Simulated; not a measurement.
# Sn2O2, PBE with spin-orbit coupling: a self-consistent calculation at fixed positions

Program: an electronic-structure code (development build), plane waves with its own PAW datasets. The cell matches entry 1100021 of the Crystallography Open Database, at 0.962 times its volume per atom.

## Input

Lengths are in Å, energies in eV and positions fractional. Keys for the starting density, mixing and convergence are left out.

```yaml
crystal:
  lattice:
    - [3.74995906, 0.0, 0.0]
    - [0.0, 3.74995906, 0.0]
    - [0.0, 0.0, 4.77881373]
  atoms:
    - { symbol: Sn, position: [0.5, 0.0, 0.2369] }
    - { symbol: Sn, position: [0.0, 0.5, 0.7631] }
    - { symbol: O, position: [0.0, 0.0, 0.0] }
    - { symbol: O, position: [0.5, 0.5, 0.0] }
kpoints:
  mp_grid: { grid: [5, 5, 4], shift: [0.0, 0.0, 0.0] }
magnetization:
  noncollinear: true
  spin_orbit: true
scf:
  occupations: { method: gaussian, width: 0.0333 }
hamiltonian:
  pseudopotentials: { kind: paw_fr }
  xc: pbe
basis:
  ecutwfc: 420
```

## Result

- Free energy: -13187.4871 eV per cell, -3296.8718 eV per atom (its zero depends on the PAW datasets)
- Energy extrapolated to zero smearing: -13187.4871 eV per cell
- Valence electrons: 40
- k-points at the start of the run: 18
- Spin: spinor wavefunctions, with every site's spin moment under 0.01 μB

Electrons near each atom are the smooth valence density's integral over a sphere (radii in Å: Sn 1.40, O 0.95). The spheres may overlap, only waves up to 11 Å⁻¹ are summed, and the values aren't ionic charges.

| Atom | Electrons |
|---|---|
| Sn 1 | 12.30 |
| Sn 2 | 12.30 |
| O 3 | 5.73 |
| O 4 | 5.73 |

Long-wave Fourier components of the smooth valence density, as its integral over the cell times exp(-iG·r), in electrons:

| h k l | d, Å | Re | Im |
|---|---|---|---|
| 0 0 1 | 4.779 | 12.3 | 0.00 |
| 0 1 1 | 2.950 | 0.00 | -16.0 |
| 0 1 -1 | 2.950 | 0.00 | 16.0 |
| 1 0 1 | 2.950 | 0.00 | 16.0 |
| 1 0 -1 | 2.950 | 0.00 | -16.0 |
| 1 1 0 | 2.652 | -6.34 | 0.00 |
| 1 -1 0 | 2.652 | -6.34 | 0.00 |
| 0 0 2 | 2.389 | -5.22 | 0.00 |
| 1 1 1 | 2.319 | 6.43 | 0.00 |
| 1 1 -1 | 2.319 | 6.43 | 0.00 |
| 1 -1 1 | 2.319 | 6.43 | 0.00 |
| 1 -1 -1 | 2.319 | 6.43 | 0.00 |
| 0 1 2 | 2.015 | 0.00 | -1.65 |
| 0 1 -2 | 2.015 | 0.00 | 1.65 |

This state isn't known to be the ground state.
